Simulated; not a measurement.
# Hf2NaAlF6, PBE: a self-consistent calculation at fixed positions

Program: an electronic-structure code (development build), plane waves with its own PAW datasets. The cell is a known structure type with other elements put in, then strained and with its atoms displaced. It was generated, and needn't be a real material.

## Input

Lengths are in Å, energies in eV and positions fractional. Keys for the starting density, mixing and convergence are left out.

```yaml
crystal:
  lattice:
    - [-0.050547, 3.812574, 3.758722]
    - [3.808883, -0.055016, 3.76319]
    - [3.84215, 3.850309, -0.088283]
  atoms:
    - { symbol: Hf, position: [0.25902, 0.230655, 0.288319] }
    - { symbol: Hf, position: [0.748884, 0.729357, 0.769003] }
    - { symbol: Na, position: [0.511639, 0.531305, 0.465124] }
    - { symbol: Al, position: [0.990711, 0.991839, 0.005371] }
    - { symbol: F, position: [0.792999, 0.207153, 0.194127] }
    - { symbol: F, position: [0.197329, 0.808861, 0.215617] }
    - { symbol: F, position: [0.269792, 0.806786, 0.727394] }
    - { symbol: F, position: [0.766517, 0.245412, 0.790813] }
    - { symbol: F, position: [0.242058, 0.224211, 0.759532] }
    - { symbol: F, position: [0.802554, 0.750659, 0.226824] }
kpoints:
  mp_grid: { grid: [4, 4, 4], shift: [0.0, 0.5, 0.5] }
magnetization:
  spin_polarized: false
scf:
  occupations: { method: fermi_dirac }
  lower_state_search: "off"
hamiltonian:
  pseudopotentials: { kind: paw }
  xc: pbe
basis:
  ecutwfc: 420
```

## Result

- Free energy: -38313.9250 eV per cell, -3831.3925 eV per atom (its zero depends on the PAW datasets)
- Energy extrapolated to zero smearing: -38313.7890 eV per cell
- Valence electrons: 106
- k-points at the start of the run: 32
- Spin: not polarised

Electrons near each atom are the smooth valence density's integral over a sphere (radii in Å: Hf 1.40, Na 1.40, Al 1.40, F 0.96). The spheres may overlap, only waves up to 11 Å⁻¹ are summed, and the values aren't ionic charges.

| Atom | Electrons |
|---|---|
| Hf 1 | 23.81 |
| Hf 2 | 23.80 |
| Na 3 | 8.96 |
| Al 4 | 7.70 |
| F 5 | 6.89 |
| F 6 | 6.86 |
| F 7 | 6.79 |
| F 8 | 6.82 |
| F 9 | 6.78 |
| F 10 | 6.85 |

Long-wave Fourier components of the smooth valence density, as its integral over the cell times exp(-iG·r), in electrons:

| h k l | d, Å | Re | Im |
|---|---|---|---|
| 0 0 1 | 4.493 | -3.11 | -1.00 |
| 0 1 0 | 4.441 | 0.99 | 1.04 |
| 1 0 0 | 4.434 | -1.68 | 0.49 |
| 1 1 1 | 4.357 | 7.11 | -0.15 |
| 1 0 1 | 3.858 | -17.6 | 7.57 |
| 0 1 1 | 3.850 | -18.5 | -0.70 |
| 1 1 0 | 3.804 | -19.6 | -8.50 |
| 0 1 -1 | 2.742 | 27.4 | 5.47 |
| 1 0 -1 | 2.736 | 29.8 | 10.8 |
| 1 -1 0 | 2.732 | 30.3 | -7.42 |
| 1 1 2 | 2.719 | 29.8 | -8.44 |
| 1 2 1 | 2.677 | 30.2 | -2.86 |
| 2 1 1 | 2.676 | 29.3 | -4.77 |
| 1 0 2 | 2.340 | -5.86 | -3.82 |

This state isn't known to be the ground state.
